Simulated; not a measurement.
# Au3In3N3, PBE: a self-consistent calculation at fixed positions

Program: an electronic-structure code (development build), plane waves with its own PAW datasets. The cell is a known structure type with other elements put in, at an estimated volume. It was generated, and needn't be a real material.

## Input

Lengths are in Å, energies in eV and positions fractional. Keys for the starting density, mixing and convergence are left out.

```yaml
crystal:
  lattice:
    - [3.464367, 6.000458, 0.0]
    - [-3.464367, 6.000458, 0.0]
    - [0.0, 0.0, 3.630492]
  atoms:
    - { symbol: Au, position: [0.3333, 0.3334, 0.0] }
    - { symbol: Au, position: [0.6667, 0.6666, 0.0] }
    - { symbol: In, position: [0.245, 0.755, 0.0] }
    - { symbol: In, position: [0.755, 0.0, 0.0] }
    - { symbol: In, position: [0.0, 0.245, 0.0] }
    - { symbol: "N", position: [0.585, 0.415, 0.5] }
    - { symbol: "N", position: [0.415, 0.0, 0.5] }
    - { symbol: "N", position: [0.0, 0.585, 0.5] }
    - { symbol: Au, position: [0.0, 0.0, 0.5] }
kpoints:
  mp_grid: { grid: [3, 3, 5], shift: [0.0, 0.0, 0.5] }
magnetization:
  spin_polarized: false
scf:
  occupations: { method: methfessel_paxton, width: 0.0473 }
  lower_state_search: "off"
hamiltonian:
  pseudopotentials: { kind: paw }
  xc: pbe
total_charge: 1
basis:
  ecutwfc: 420
```

## Result

- Free energy: -57391.6581 eV per cell, -6376.8509 eV per atom (its zero depends on the PAW datasets)
- Energy extrapolated to zero smearing: -57391.6578 eV per cell
- Valence electrons: 110
- k-points at the start of the run: 12
- Spin: not polarised

Electrons near each atom are the smooth valence density's integral over a sphere (radii in Å: Au 1.40, In 1.40, N 1.02). The spheres may overlap, only waves up to 11 Å⁻¹ are summed, and the values aren't ionic charges.

| Atom | Electrons |
|---|---|
| Au 1 | 17.64 |
| Au 2 | 17.64 |
| In 3 | 11.62 |
| In 4 | 11.62 |
| In 5 | 11.62 |
| N 6 | 4.21 |
| N 7 | 4.21 |
| N 8 | 4.21 |
| Au 9 | 18.37 |

Long-wave Fourier components of the smooth valence density, as its integral over the cell times exp(-iG·r), in electrons:

| h k l | d, Å | Re | Im |
|---|---|---|---|
| 0 1 0 | 6.000 | 8.36 | 0.00 |
| 1 0 0 | 6.000 | 8.38 | 0.00 |
| 1 1 0 | 6.000 | 8.38 | 0.00 |
| 0 0 1 | 3.631 | 28.1 | 0.00 |
| 1 2 0 | 3.464 | 26.8 | 9.29 |
| 1 -1 0 | 3.464 | 26.8 | 9.29 |
| 2 1 0 | 3.464 | 26.8 | -9.29 |
| 0 1 1 | 3.106 | -13.3 | 0.00 |
| 0 1 -1 | 3.106 | -13.3 | 0.00 |
| 1 0 1 | 3.106 | -13.3 | 0.00 |
| 1 0 -1 | 3.106 | -13.3 | 0.00 |
| 1 1 1 | 3.106 | -13.3 | 0.00 |
| 1 1 -1 | 3.106 | -13.3 | 0.00 |
| 0 2 0 | 3.000 | -1.01 | 0.00 |

This state isn't known to be the ground state.
